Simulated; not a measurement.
# C2AuRb2, BLYP: a self-consistent calculation at fixed positions

Program: an electronic-structure code (development build), plane waves with its own PAW datasets. The cell is a known structure type with other elements put in, then strained and with its atoms displaced. It was generated, and needn't be a real material.

## Input

Lengths are in Å, energies in eV and positions fractional. Keys for the starting density, mixing and convergence are left out.

```yaml
crystal:
  lattice:
    - [5.449254, -0.113564, -0.166146]
    - [-2.822976, 4.885488, 0.199488]
    - [-0.161681, 0.130811, 5.459707]
  atoms:
    - { symbol: C, position: [0.983793, 0.003251, 0.399656] }
    - { symbol: C, position: [0.01445, 0.997823, 0.610447] }
    - { symbol: Au, position: [0.976219, 0.982187, 0.995634] }
    - { symbol: Rb, position: [0.331334, 0.66381, 0.289382] }
    - { symbol: Rb, position: [0.650754, 0.340357, 0.730544] }
kpoints:
  mp_grid: { grid: [4, 4, 4], shift: [0.5, 0.5, 0.5] }
magnetization:
  spin_polarized: false
scf:
  occupations: { method: gaussian, width: 0.0194 }
  lower_state_search: "off"
hamiltonian:
  pseudopotentials: { kind: paw }
  xc: blyp
basis:
  ecutwfc: 420
```

## Result

- Free energy: -20237.7767 eV per cell, -4047.5553 eV per atom (its zero depends on the PAW datasets)
- Energy extrapolated to zero smearing: -20237.7765 eV per cell
- Valence electrons: 45
- k-points at the start of the run: 32
- Spin: not polarised

Electrons near each atom are the smooth valence density's integral over a sphere (radii in Å: C 1.06, Au 1.40, Rb 1.40). The spheres may overlap, only waves up to 11 Å⁻¹ are summed, and the values aren't ionic charges.

| Atom | Electrons |
|---|---|
| C 1 | 4.47 |
| C 2 | 4.52 |
| Au 3 | 17.86 |
| Rb 4 | 7.46 |
| Rb 5 | 7.46 |

Long-wave Fourier components of the smooth valence density, as its integral over the cell times exp(-iG·r), in electrons:

| h k l | d, Å | Re | Im |
|---|---|---|---|
| 0 0 1 | 5.448 | 8.45 | 0.78 |
| 0 1 0 | 4.822 | 15.5 | 1.82 |
| 1 -1 0 | 4.819 | 16.8 | 0.27 |
| 1 0 0 | 4.660 | 15.1 | 1.95 |
| 1 -1 -1 | 3.752 | 0.39 | -1.17 |
| 0 1 1 | 3.696 | 18.6 | 1.34 |
| 1 0 -1 | 3.591 | 17.9 | 2.60 |
| 0 1 -1 | 3.531 | 1.47 | 0.64 |
| 1 0 1 | 3.493 | 1.68 | 2.47 |
| 1 -1 1 | 3.482 | 18.7 | 1.00 |
| 1 -2 0 | 2.816 | 22.8 | -0.14 |
| 0 0 2 | 2.724 | 5.09 | 1.38 |
| 1 1 0 | 2.721 | 21.6 | 3.04 |
| 2 -1 0 | 2.719 | 21.6 | 2.92 |

This state isn't known to be the ground state.
